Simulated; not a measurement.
# Br6Cr2Cs2, r2SCAN: a self-consistent calculation at fixed positions

Program: an electronic-structure code (development build), plane waves with its own PAW datasets. The cell is disordered. It was generated, and needn't be a real material.

## Input

Lengths are in Å, energies in eV and positions fractional. Keys for the starting density, mixing and convergence are left out.

```yaml
crystal:
  lattice:
    - [6.013439, 0.659362, -1.275505]
    - [0.349069, 6.690775, 0.625811]
    - [0.317445, -0.236239, 8.071244]
  atoms:
    - { symbol: Br, position: [0.169712, 0.505532, 0.183685] }
    - { symbol: Br, position: [0.563382, 0.153216, 0.230708] }
    - { symbol: Br, position: [0.315131, 0.030324, 0.460207] }
    - { symbol: Br, position: [0.940404, 0.855986, 0.671699] }
    - { symbol: Br, position: [0.991704, 0.162854, 0.167551] }
    - { symbol: Br, position: [0.983239, 0.808284, 0.345639] }
    - { symbol: Cr, position: [0.6539, 0.108004, 0.84077] }
    - { symbol: Cr, position: [0.206096, 0.28649, 0.896501] }
    - { symbol: Cs, position: [0.575612, 0.519849, 0.526085] }
    - { symbol: Cs, position: [0.61807, 0.623495, 0.023764] }
kpoints:
  mp_grid: { grid: [3, 3, 3], shift: [0.5, 0.0, 0.5] }
magnetization:
  spin_polarized: false
scf:
  occupations: { method: fermi_dirac }
  lower_state_search: "off"
hamiltonian:
  pseudopotentials: { kind: paw }
  xc: r2scan
basis:
  ecutwfc: 500
```

## Result

- Free energy: -34887.5718 eV per cell, -3488.7572 eV per atom (its zero depends on the PAW datasets)
- Energy extrapolated to zero smearing: -34887.3795 eV per cell
- Valence electrons: 88
- k-points at the start of the run: 14
- Spin: not polarised

Electrons near each atom are the smooth valence density's integral over a sphere (radii in Å: Br 1.40, Cr 1.40, Cs 1.40). The spheres may overlap, only waves up to 11 Å⁻¹ are summed, and the values aren't ionic charges.

| Atom | Electrons |
|---|---|
| Br 1 | 6.12 |
| Br 2 | 6.06 |
| Br 3 | 6.07 |
| Br 4 | 6.04 |
| Br 5 | 6.09 |
| Br 6 | 6.14 |
| Cr 7 | 12.63 |
| Cr 8 | 12.63 |
| Cs 9 | 6.69 |
| Cs 10 | 6.70 |

Long-wave Fourier components of the smooth valence density, as its integral over the cell times exp(-iG·r), in electrons:

| h k l | d, Å | Re | Im |
|---|---|---|---|
| 0 0 1 | 7.928 | 11.2 | 0.50 |
| 0 1 0 | 6.637 | 7.35 | -15.1 |
| 1 0 0 | 6.021 | -2.61 | 0.70 |
| 0 1 1 | 5.335 | 2.34 | -11.0 |
| 1 0 -1 | 5.281 | 5.21 | 5.01 |
| 0 1 -1 | 4.875 | -9.47 | -21.4 |
| 1 1 0 | 4.838 | -6.46 | 13.2 |
| 1 0 1 | 4.423 | -5.41 | -5.85 |
| 1 1 -1 | 4.285 | -4.96 | 6.83 |
| 1 -1 0 | 4.158 | 9.46 | 1.40 |
| 1 -1 -1 | 3.995 | 3.14 | 14.9 |
| 1 1 1 | 3.991 | -15.7 | -0.88 |
| 0 0 2 | 3.964 | -1.92 | 12.0 |
| 1 0 -2 | 3.628 | -11.3 | -0.67 |

This state isn't known to be the ground state.
